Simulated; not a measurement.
# SF, PBE: a self-consistent calculation at fixed positions

Program: an electronic-structure code (development build), plane waves with its own PAW datasets. The cell is a known structure type with other elements put in, then strained and with its atoms displaced. It was generated, and needn't be a real material.

## Input

Lengths are in Å, energies in eV and positions fractional. Keys for the starting density, mixing and convergence are left out.

```yaml
crystal:
  lattice:
    - [0.018741, 2.408123, 2.422643]
    - [2.443234, -0.018877, 2.460262]
    - [2.414364, 2.416872, 0.009993]
  atoms:
    - { symbol: S, position: [0.032318, 0.987223, 0.052283] }
    - { symbol: F, position: [0.53181, 0.489613, 0.435707] }
kpoints:
  mp_grid: { grid: [6, 6, 6], shift: [0.5, 0.0, 0.0] }
magnetization:
  spin_polarized: false
scf:
  occupations: { method: fermi_dirac }
  lower_state_search: "off"
hamiltonian:
  pseudopotentials: { kind: paw }
  xc: pbe
basis:
  ecutwfc: 420
```

## Result

- Free energy: -1705.8869 eV per cell, -852.9434 eV per atom (its zero depends on the PAW datasets)
- Energy extrapolated to zero smearing: -1705.8202 eV per cell
- Valence electrons: 13
- k-points at the start of the run: 108
- Spin: not polarised

Electrons near each atom are the smooth valence density's integral over a sphere (radii in Å: S 1.32, F 0.96). The spheres may overlap, only waves up to 11 Å⁻¹ are summed, and the values aren't ionic charges.

| Atom | Electrons |
|---|---|
| S 1 | 4.78 |
| F 2 | 6.55 |

Long-wave Fourier components of the smooth valence density, as its integral over the cell times exp(-iG·r), in electrons:

| h k l | d, Å | Re | Im |
|---|---|---|---|
| 0 1 0 | 2.834 | -2.95 | -0.16 |
| 1 1 1 | 2.805 | -3.06 | -2.28 |
| 0 0 1 | 2.789 | -2.74 | -2.68 |
| 1 0 0 | 2.776 | -2.93 | 0.59 |
| 1 1 0 | 2.436 | 6.09 | -0.81 |
| 1 0 1 | 2.422 | 5.97 | 0.14 |
| 0 1 1 | 2.419 | 5.71 | 1.73 |
| 1 2 1 | 1.734 | 3.41 | 0.97 |
| 0 1 -1 | 1.727 | 3.37 | -0.97 |
| 1 -1 0 | 1.715 | 3.59 | -0.98 |
| 1 1 2 | 1.708 | 2.72 | 1.80 |
| 2 1 1 | 1.708 | 3.44 | 0.05 |
| 1 0 -1 | 1.700 | 2.90 | -1.79 |
| 1 2 0 | 1.480 | -2.58 | 0.18 |

This state isn't known to be the ground state.
